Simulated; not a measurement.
# Cd6Nb2FeInCo2, a composed functional: a self-consistent calculation at fixed positions

Program: an electronic-structure code (development build), plane waves with its own PAW datasets. The cell is a stack of two films. It was generated, and needn't be a real material.

## Input

Lengths are in Å, energies in eV and positions fractional. Keys for the starting density, mixing and convergence are left out.

```yaml
crystal:
  lattice:
    - [3.999059, -0.001992, 0.003354]
    - [0.001992, -4.035254, -0.000119]
    - [0.010178, 0.000361, 12.167617]
  atoms:
    - { symbol: Cd, position: [0.629881, 0.665399, 0.266563] }
    - { symbol: Cd, position: [0.63358, 0.661114, 0.612805] }
    - { symbol: Cd, position: [0.145731, 0.157697, 0.262367] }
    - { symbol: Cd, position: [0.146674, 0.15617, 0.613491] }
    - { symbol: Cd, position: [0.639556, 0.161875, 0.087782] }
    - { symbol: Cd, position: [0.637103, 0.157379, 0.437989] }
    - { symbol: Nb, position: [0.138964, 0.652032, 0.089524] }
    - { symbol: Nb, position: [0.139023, 0.659153, 0.435853] }
    - { symbol: Fe, position: [0.462007, 0.897707, 0.899543] }
    - { symbol: In, position: [0.953323, 0.389138, 0.899212] }
    - { symbol: Co, position: [0.954175, 0.885148, 0.791956] }
    - { symbol: Co, position: [0.455386, 0.392187, 0.791422] }
kpoints:
  mp_grid: { grid: [5, 5, 2], shift: [0.5, 0.0, 0.0] }
magnetization:
  spin_polarized: false
scf:
  occupations: { method: fermi_dirac, width: 0.0611 }
  lower_state_search: "off"
hamiltonian:
  pseudopotentials: { kind: paw }
  xc: { exchange: { pbe: 0.77, rpw86: 0.23 }, correlation: pbe }
basis:
  ecutwfc: 420
```

## Result

- Free energy: -79067.2673 eV per cell, -6588.9389 eV per atom (its zero depends on the PAW datasets)
- Energy extrapolated to zero smearing: -79067.1693 eV per cell
- Valence electrons: 209
- k-points at the start of the run: 26
- Spin: not polarised

Electrons near each atom are the smooth valence density's integral over a sphere (radii in Å: Cd 1.40, Nb 1.40, Fe 1.40, In 1.40, Co 1.39). The spheres may overlap, only waves up to 11 Å⁻¹ are summed, and the values aren't ionic charges.

| Atom | Electrons |
|---|---|
| Cd 1 | 19.11 |
| Cd 2 | 19.03 |
| Cd 3 | 19.10 |
| Cd 4 | 19.02 |
| Cd 5 | 19.11 |
| Cd 6 | 19.11 |
| Nb 7 | 11.33 |
| Nb 8 | 11.37 |
| Fe 9 | 15.81 |
| In 10 | 12.03 |
| Co 11 | 16.85 |
| Co 12 | 16.86 |

Long-wave Fourier components of the smooth valence density, as its integral over the cell times exp(-iG·r), in electrons:

| h k l | d, Å | Re | Im |
|---|---|---|---|
| 0 0 1 | 12.168 | -4.02 | 6.37 |
| 0 0 2 | 6.084 | -16.2 | 5.96 |
| 0 0 3 | 4.056 | -13.8 | 10.8 |
| 0 1 0 | 4.035 | 11.1 | -8.90 |
| 1 0 0 | 3.999 | -15.0 | 8.38 |
| 0 1 -1 | 3.830 | 8.21 | 2.92 |
| 0 1 1 | 3.830 | -4.90 | -0.73 |
| 1 0 1 | 3.801 | 2.83 | 1.98 |
| 1 0 -1 | 3.797 | -5.74 | -2.33 |
| 0 1 -2 | 3.363 | 9.20 | -9.07 |
| 0 1 2 | 3.363 | 0.96 | -4.68 |
| 1 0 2 | 3.344 | -5.37 | 4.38 |
| 1 0 -2 | 3.339 | -6.14 | 9.67 |
| 0 0 4 | 3.042 | -16.2 | -24.4 |

This state isn't known to be the ground state.
